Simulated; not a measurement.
# Sr2H2Br2, PBE: a self-consistent calculation at fixed positions

Program: an electronic-structure code (development build), plane waves with its own PAW datasets. The cell is strained, with displaced atoms. It was generated, and needn't be a real material.

## Input

Lengths are in Å, energies in eV and positions fractional. Keys for the starting density, mixing and convergence are left out.

```yaml
crystal:
  lattice:
    - [4.229077, 0.053895, 0.014616]
    - [0.053895, 4.118307, 0.062446]
    - [0.025046, 0.107013, 6.878032]
  atoms:
    - { symbol: Sr, position: [0.956202, 0.508968, 0.150505] }
    - { symbol: Sr, position: [0.51696, 0.030924, 0.844984] }
    - { symbol: H, position: [0.038313, 0.031011, 0.012844] }
    - { symbol: H, position: [0.483221, 0.513975, 0.000601] }
    - { symbol: Br, position: [0.025043, 0.507014, 0.688046] }
    - { symbol: Br, position: [0.464001, 0.000654, 0.317076] }
kpoints:
  mp_grid: { grid: [4, 5, 3], shift: [0.0, 0.5, 0.0] }
magnetization:
  spin_polarized: false
scf:
  occupations: { method: fermi_dirac, width: 0.0261 }
  lower_state_search: "off"
hamiltonian:
  pseudopotentials: { kind: paw }
  xc: pbe
basis:
  ecutwfc: 420
```

## Result

- Free energy: -12694.1259 eV per cell, -2115.6876 eV per atom (its zero depends on the PAW datasets)
- Energy extrapolated to zero smearing: -12694.1259 eV per cell
- Valence electrons: 36
- k-points at the start of the run: 31
- Spin: not polarised

Electrons near each atom are the smooth valence density's integral over a sphere (radii in Å: Sr 1.40, H 0.66, Br 1.40). The spheres may overlap, only waves up to 11 Å⁻¹ are summed, and the values aren't ionic charges.

| Atom | Electrons |
|---|---|
| Sr 1 | 8.11 |
| Sr 2 | 8.10 |
| H 3 | 0.70 |
| H 4 | 0.71 |
| Br 5 | 6.16 |
| Br 6 | 6.14 |

Long-wave Fourier components of the smooth valence density, as the integral over the cell of the density times exp(-iG·r), in electrons:

| h k l | d, Å | Re | Im |
|---|---|---|---|
| 0 0 1 | 6.875 | 6.84 | 0.11 |
| 1 0 0 | 4.228 | -0.17 | 0.36 |
| 0 1 0 | 4.116 | -0.12 | -0.78 |
| 1 0 1 | 3.612 | 0.60 | -0.59 |
| 1 0 -1 | 3.591 | -0.40 | 3.60 |
| 0 1 1 | 3.580 | 0.65 | 1.37 |
| 0 1 -1 | 3.485 | -1.27 | -2.54 |
| 0 0 2 | 3.438 | -6.82 | -0.08 |
| 1 1 0 | 2.988 | -12.9 | -0.02 |
| 1 -1 0 | 2.912 | -12.4 | -2.03 |
| 1 1 1 | 2.767 | -4.00 | -0.21 |
| 1 1 -1 | 2.714 | 1.36 | -0.03 |
| 1 -1 -1 | 2.698 | 0.26 | -0.38 |
| 0 1 2 | 2.679 | 0.89 | 10.7 |

This state isn't known to be the ground state.
